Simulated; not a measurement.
# Rh2Si2F8, a composed functional: a self-consistent calculation at fixed positions

Program: an electronic-structure code (development build), plane waves with its own PAW datasets. The cell is a slab in vacuum. It was generated, and needn't be a real material.

## Input

Lengths are in Å, energies in eV and positions fractional. Keys for the starting density, mixing and convergence are left out.

```yaml
crystal:
  lattice:
    - [5.551088, 0.0, 0.0]
    - [-2.553674, -5.191478, 0.0]
    - [0.0, 0.0, 12.286517]
  atoms:
    - { symbol: Rh, position: [0.719836, 0.463436, 0.317767] }
    - { symbol: Rh, position: [0.733299, 0.9764, 0.110366] }
    - { symbol: Si, position: [0.206786, 0.966792, 0.317137] }
    - { symbol: Si, position: [0.243985, 0.504427, 0.104] }
    - { symbol: F, position: [0.192144, 0.273218, 0.022886] }
    - { symbol: F, position: [0.147177, 0.715171, 0.401862] }
    - { symbol: F, position: [0.984172, 0.391933, 0.181435] }
    - { symbol: F, position: [0.973542, 0.870531, 0.241477] }
    - { symbol: F, position: [0.301441, 0.199226, 0.399082] }
    - { symbol: F, position: [0.474311, 0.556902, 0.187809] }
    - { symbol: F, position: [0.49168, 0.047556, 0.237449] }
    - { symbol: F, position: [0.335581, 0.741241, 0.025957] }
kpoints:
  mp_grid: { grid: [4, 4, 1], shift: [0.5, 0.5, 0.0] }
magnetization:
  spin_polarized: false
scf:
  occupations: { method: methfessel_paxton, width: 0.0355 }
  lower_state_search: "off"
hamiltonian:
  pseudopotentials: { kind: paw }
  xc: { exchange: { b88: 0.64, slater: 0.36 }, correlation: pbe }
basis:
  ecutwfc: 420
```

## Result

- Free energy: -20345.4634 eV per cell, -1695.4553 eV per atom (its zero depends on the PAW datasets)
- Energy extrapolated to zero smearing: -20345.4621 eV per cell
- Valence electrons: 98
- k-points at the start of the run: 8
- Spin: not polarised

Electrons near each atom are the smooth valence density's integral over a sphere (radii in Å: Rh 1.40, Si 1.40, F 0.96). The spheres may overlap, only waves up to 11 Å⁻¹ are summed, and the values aren't ionic charges.

| Atom | Electrons |
|---|---|
| Rh 1 | 15.98 |
| Rh 2 | 16.03 |
| Si 3 | 7.71 |
| Si 4 | 8.43 |
| F 5 | 6.78 |
| F 6 | 6.72 |
| F 7 | 6.78 |
| F 8 | 6.86 |
| F 9 | 6.79 |
| F 10 | 6.82 |
| F 11 | 6.73 |
| F 12 | 6.81 |

Long-wave Fourier components of the smooth valence density, as its integral over the cell times exp(-iG·r), in electrons:

| h k l | d, Å | Re | Im |
|---|---|---|---|
| 0 0 1 | 12.287 | 16.1 | -67.6 |
| 0 0 2 | 6.143 | -13.5 | -6.87 |
| 0 1 0 | 5.191 | -0.98 | 0.57 |
| 1 0 0 | 4.981 | -2.78 | 1.63 |
| 1 -1 0 | 4.807 | -1.09 | 0.84 |
| 0 1 1 | 4.782 | 8.73 | 4.23 |
| 0 1 -1 | 4.782 | 8.42 | -0.58 |
| 1 0 1 | 4.616 | 7.90 | 4.01 |
| 1 0 -1 | 4.616 | -13.0 | -0.29 |
| 1 -1 1 | 4.477 | -5.72 | 33.4 |
| 1 -1 -1 | 4.477 | 8.10 | 31.1 |
| 0 0 3 | 4.096 | 7.89 | -9.89 |
| 0 1 2 | 3.965 | 8.26 | -11.6 |
| 0 1 -2 | 3.965 | 2.63 | 13.0 |

This state isn't known to be the ground state.
